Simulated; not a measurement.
# K2Au2Bi2, PBE: a self-consistent calculation at fixed positions

Program: an electronic-structure code (development build), plane waves with its own PAW datasets. The cell is a known structure type with other elements put in, at an estimated volume. It was generated, and needn't be a real material.

## Input

Lengths are in Å, energies in eV and positions fractional. Keys for the starting density, mixing and convergence are left out.

```yaml
crystal:
  lattice:
    - [2.398267, 4.153918, 0.0]
    - [-2.398267, 4.153918, 0.0]
    - [0.0, 0.0, 9.406406]
  atoms:
    - { symbol: K, position: [0.0, 0.0, 0.0] }
    - { symbol: K, position: [0.0, 0.0, 0.5] }
    - { symbol: Au, position: [0.3333, 0.3334, 0.25] }
    - { symbol: Au, position: [0.6666, 0.6667, 0.75] }
    - { symbol: Bi, position: [0.3333, 0.3334, 0.75] }
    - { symbol: Bi, position: [0.6666, 0.6667, 0.25] }
kpoints:
  mp_grid: { grid: [4, 4, 2], shift: [0.0, 0.0, 0.5] }
magnetization:
  spin_polarized: false
scf:
  occupations: { method: fermi_dirac, width: 0.061 }
  lower_state_search: "off"
hamiltonian:
  pseudopotentials: { kind: paw }
  xc: pbe
basis:
  ecutwfc: 420
```

## Result

- Free energy: -54168.7083 eV per cell, -9028.1181 eV per atom (its zero depends on the PAW datasets)
- Energy extrapolated to zero smearing: -54168.6518 eV per cell
- Valence electrons: 86
- k-points at the start of the run: 7
- Spin: not polarised

Electrons near each atom are the smooth valence density's integral over a sphere (radii in Å: K 1.40, Au 1.40, Bi 1.40). The spheres may overlap, only waves up to 11 Å⁻¹ are summed, and the values aren't ionic charges.

| Atom | Electrons |
|---|---|
| K 1 | 7.85 |
| K 2 | 7.85 |
| Au 3 | 17.85 |
| Au 4 | 17.85 |
| Bi 5 | 12.91 |
| Bi 6 | 12.91 |

Long-wave Fourier components of the smooth valence density, as its integral over the cell times exp(-iG·r), in electrons:

| h k l | d, Å | Re | Im |
|---|---|---|---|
| 0 0 2 | 4.703 | -39.7 | 0.00 |
| 0 1 0 | 4.154 | -12.4 | 0.01 |
| 1 0 0 | 4.154 | -12.4 | -0.01 |
| 1 1 0 | 4.154 | -12.4 | 0.00 |
| 0 1 1 | 3.800 | -7.15 | 0.00 |
| 0 1 -1 | 3.800 | 7.15 | 0.00 |
| 1 0 1 | 3.800 | -7.15 | 0.00 |
| 1 0 -1 | 3.800 | 7.15 | 0.00 |
| 1 1 1 | 3.800 | 7.15 | 0.00 |
| 1 1 -1 | 3.800 | -7.15 | 0.00 |
| 0 1 2 | 3.113 | 30.7 | -0.01 |
| 0 1 -2 | 3.113 | 30.7 | -0.01 |
| 1 0 2 | 3.113 | 30.7 | 0.01 |
| 1 0 -2 | 3.113 | 30.7 | 0.01 |

This state isn't known to be the ground state.
